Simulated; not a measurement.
# Ba3Ti2O8, r2SCAN: a self-consistent calculation at fixed positions

Program: an electronic-structure code (development build), plane waves with its own PAW datasets. The cell is a known structure type with other elements put in, at an estimated volume. It was generated, and needn't be a real material.

## Input

Lengths are in Å, energies in eV and positions fractional. Keys for the starting density, mixing and convergence are left out.

```yaml
crystal:
  lattice:
    - [2.09745067, -2.23825038, -4.81043715]
    - [0.0, 3.06741552, -4.81043715]
    - [5.66182921, 2.23825038, 4.81043715]
  atoms:
    - { symbol: Ba, position: [0.0, 0.0, 0.0] }
    - { symbol: Ba, position: [0.20525, 0.20525, 0.61575] }
    - { symbol: Ba, position: [0.79475, 0.79475, 0.38425] }
    - { symbol: Ti, position: [0.40758, 0.40758, 0.22274] }
    - { symbol: Ti, position: [0.59242, 0.59242, 0.77726] }
    - { symbol: O, position: [0.3278, 0.3278, 0.9834] }
    - { symbol: O, position: [0.6722, 0.6722, 0.0166] }
    - { symbol: O, position: [0.2735, 0.2735, 0.3036] }
    - { symbol: O, position: [0.7566, 0.2735, 0.3036] }
    - { symbol: O, position: [0.2735, 0.7566, 0.3036] }
    - { symbol: O, position: [0.7265, 0.7265, 0.6964] }
    - { symbol: O, position: [0.7265, 0.2434, 0.6964] }
    - { symbol: O, position: [0.2434, 0.7265, 0.6964] }
kpoints:
  mp_grid: { grid: [4, 4, 3], shift: [0.5, 0.5, 0.0] }
magnetization:
  spin_polarized: false
scf:
  occupations: { method: fermi_dirac }
  lower_state_search: "off"
hamiltonian:
  pseudopotentials: { kind: paw }
  xc: r2scan
basis:
  ecutwfc: 500
```

## Result

- Free energy: -27464.9286 eV per cell, -2112.6868 eV per atom (its zero depends on the PAW datasets)
- Energy extrapolated to zero smearing: -27464.7016 eV per cell
- Valence electrons: 102
- k-points at the start of the run: 16
- Spin: not polarised

Electrons near each atom are the smooth valence density's integral over a sphere (radii in Å: Ba 1.40, Ti 1.40, O 0.95). The spheres may overlap, only waves up to 11 Å⁻¹ are summed, and the values aren't ionic charges.

| Atom | Electrons |
|---|---|
| Ba 1 | 7.36 |
| Ba 2 | 7.39 |
| Ba 3 | 7.39 |
| Ti 4 | 14.29 |
| Ti 5 | 14.29 |
| O 6 | 5.73 |
| O 7 | 5.73 |
| O 8 | 5.77 |
| O 9 | 5.77 |
| O 10 | 5.77 |
| O 11 | 5.77 |
| O 12 | 5.77 |
| O 13 | 5.77 |

Long-wave Fourier components of the smooth valence density, as its integral over the cell times exp(-iG·r), in electrons:

| h k l | d, Å | Re | Im |
|---|---|---|---|
| 0 0 1 | 7.025 | -0.29 | 0.00 |
| 0 1 0 | 4.810 | -14.0 | 0.00 |
| 1 0 0 | 4.810 | -14.0 | 0.00 |
| 1 1 -1 | 4.810 | -14.0 | 0.00 |
| 1 0 -1 | 4.474 | 8.11 | 0.00 |
| 0 1 -1 | 4.474 | 8.11 | 0.00 |
| 1 1 0 | 4.474 | 8.11 | 0.00 |
| 1 0 1 | 3.604 | -14.9 | 0.00 |
| 0 1 1 | 3.604 | -14.9 | 0.00 |
| 1 1 -2 | 3.604 | -14.9 | 0.00 |
| 0 0 2 | 3.513 | -23.4 | 0.00 |
| 0 1 -2 | 3.207 | 16.3 | 0.00 |
| 1 1 1 | 3.207 | 16.3 | 0.00 |
| 1 0 -2 | 3.207 | 16.3 | 0.00 |

This state isn't known to be the ground state.
